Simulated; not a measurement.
# As2Al2Ca, a composed functional: a self-consistent calculation at fixed positions

Program: an electronic-structure code (development build), plane waves with its own PAW datasets. The cell is a known structure type with other elements put in, at an estimated volume. It was generated, and needn't be a real material.

## Input

Lengths are in Å, energies in eV and positions fractional. Keys for the starting density, mixing and convergence are left out.

```yaml
crystal:
  lattice:
    - [2.515207, 4.35646, 0.0]
    - [-2.515207, 4.35646, 0.0]
    - [0.0, 0.0, 5.248402]
  atoms:
    - { symbol: As, position: [0.3333, 0.3334, 0.0976] }
    - { symbol: As, position: [0.6667, 0.6666, 0.9024] }
    - { symbol: Al, position: [0.3333, 0.3334, 0.4589] }
    - { symbol: Al, position: [0.6667, 0.6666, 0.5411] }
    - { symbol: Ca, position: [0.0, 0.0, 0.0] }
kpoints:
  mp_grid: { grid: [3, 3, 2], shift: [0, 0, 0] }
magnetization:
  spin_polarized: false
scf:
  occupations: { method: fermi_dirac }
hamiltonian:
  pseudopotentials: { kind: paw }
  xc:
    exchange: pbe
    correlation: pbe
    exx: { coeff: 0.3, omega: 0.145 }
basis:
  ecutwfc: 420
```

## Result

The hybrid ran on the mesh above. Its free energy and density were then corrected to a 4×4×4 mesh, by adding the change that a PBE run showed between the two meshes.

- Free energy: -12604.0142 eV per cell, -2520.8028 eV per atom (its zero depends on the PAW datasets)
- Valence electrons: 46
- k-points at the start of the run: 8
- Spin: not polarised

Electrons near each atom are the smooth valence density's integral over a sphere (radii in Å: As 1.40, Al 1.40, Ca 1.40). The spheres may overlap, only waves up to 11 Å⁻¹ are summed, and the values aren't ionic charges.

| Atom | Electrons |
|---|---|
| As 1 | 14.40 |
| As 2 | 14.40 |
| Al 3 | 2.66 |
| Al 4 | 2.66 |
| Ca 5 | 8.44 |

Long-wave Fourier components of the smooth valence density, as its integral over the cell times exp(-iG·r), in electrons:

| h k l | d, Å | Re | Im |
|---|---|---|---|
| 0 0 1 | 5.248 | 25.8 | 0.00 |
| 0 1 0 | 4.356 | -6.50 | 0.00 |
| 1 1 0 | 4.356 | -6.49 | 0.00 |
| 1 0 0 | 4.356 | -6.49 | 0.00 |
| 0 1 1 | 3.352 | -13.3 | 0.00 |
| 0 1 -1 | 3.352 | 9.21 | 0.00 |
| 1 1 1 | 3.352 | 9.23 | 0.00 |
| 1 1 -1 | 3.352 | -13.3 | 0.00 |
| 1 0 1 | 3.352 | -13.3 | 0.00 |
| 1 0 -1 | 3.352 | 9.23 | 0.00 |
| 0 0 2 | 2.624 | 11.0 | 0.00 |
| 1 2 0 | 2.515 | 22.6 | 0.00 |
| 1 -1 0 | 2.515 | 22.6 | 0.00 |
| 2 1 0 | 2.515 | 22.6 | 0.00 |

This state isn't known to be the ground state.
